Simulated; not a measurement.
# H8Cr4, PBE: a self-consistent calculation at fixed positions

Program: an electronic-structure code (development build), plane waves with its own PAW datasets. The cell is a slab in vacuum. It was generated, and needn't be a real material.

## Input

Lengths are in Å, energies in eV and positions fractional. Keys for the starting density, mixing and convergence are left out.

```yaml
crystal:
  lattice:
    - [2.773885, 0.0, 0.0]
    - [1.385704, -2.455343, 0.0]
    - [0.0, 0.0, 19.450388]
  atoms:
    - { symbol: H, position: [0.53637, 0.46593, 0.086871] }
    - { symbol: H, position: [0.867305, 0.792783, 0.200184] }
    - { symbol: H, position: [0.262984, 0.077869, 0.318979] }
    - { symbol: H, position: [0.613308, 0.402788, 0.432875] }
    - { symbol: H, position: [0.820512, 0.853251, 0.0281] }
    - { symbol: H, position: [0.205226, 0.115948, 0.146199] }
    - { symbol: H, position: [0.589884, 0.418991, 0.258516] }
    - { symbol: H, position: [0.937578, 0.760708, 0.37554] }
    - { symbol: Cr, position: [0.175975, 0.144872, 0.055923] }
    - { symbol: Cr, position: [0.545064, 0.452458, 0.171466] }
    - { symbol: Cr, position: [0.906951, 0.761569, 0.288495] }
    - { symbol: Cr, position: [0.293534, 0.07276, 0.403314] }
kpoints:
  mp_grid: { grid: [7, 7, 1], shift: [0.0, 0.0, 0.0] }
magnetization:
  spin_polarized: false
scf:
  occupations: { method: fermi_dirac }
  lower_state_search: "off"
hamiltonian:
  pseudopotentials: { kind: paw }
  xc: pbe
basis:
  ecutwfc: 420
```

## Result

- Free energy: -13635.6154 eV per cell, -1136.3013 eV per atom (its zero depends on the PAW datasets)
- Energy extrapolated to zero smearing: -13635.4781 eV per cell
- Valence electrons: 64
- k-points at the start of the run: 25
- Spin: not polarised

Electrons near each atom are the smooth valence density's integral over a sphere (radii in Å: H 0.66, Cr 1.40). The spheres may overlap, only waves up to 11 Å⁻¹ are summed, and the values aren't ionic charges.

| Atom | Electrons |
|---|---|
| H 1 | 0.84 |
| H 2 | 0.83 |
| H 3 | 0.84 |
| H 4 | 0.77 |
| H 5 | 0.78 |
| H 6 | 0.83 |
| H 7 | 0.83 |
| H 8 | 0.84 |
| Cr 9 | 14.06 |
| Cr 10 | 14.47 |
| Cr 11 | 14.37 |
| Cr 12 | 14.14 |

Long-wave Fourier components of the smooth valence density, as the integral over the cell of the density times exp(-iG·r), in electrons:

| h k l | d, Å | Re | Im |
|---|---|---|---|
| 0 0 1 | 19.450 | 5.52 | -43.7 |
| 0 0 2 | 9.725 | -4.98 | -1.21 |
| 0 0 3 | 6.484 | 5.73 | -14.2 |
| 0 0 4 | 4.863 | -5.56 | -3.00 |
| 0 0 5 | 3.890 | 5.95 | -7.68 |
| 0 0 6 | 3.242 | -5.51 | -5.69 |
| 0 0 7 | 2.779 | 8.84 | -7.49 |
| 0 1 0 | 2.455 | 4.91 | -3.96 |
| 0 1 1 | 2.436 | -3.18 | -5.40 |
| 0 1 -1 | 2.436 | -6.13 | -6.08 |
| 0 0 8 | 2.431 | -15.1 | -24.2 |
| 1 0 0 | 2.416 | 0.18 | -7.14 |
| 1 1 0 | 2.415 | -4.18 | -5.47 |
| 1 0 1 | 2.397 | -0.45 | 0.14 |

This state isn't known to be the ground state. Spin polarisation was switched off, and a magnetic state may lie much lower.
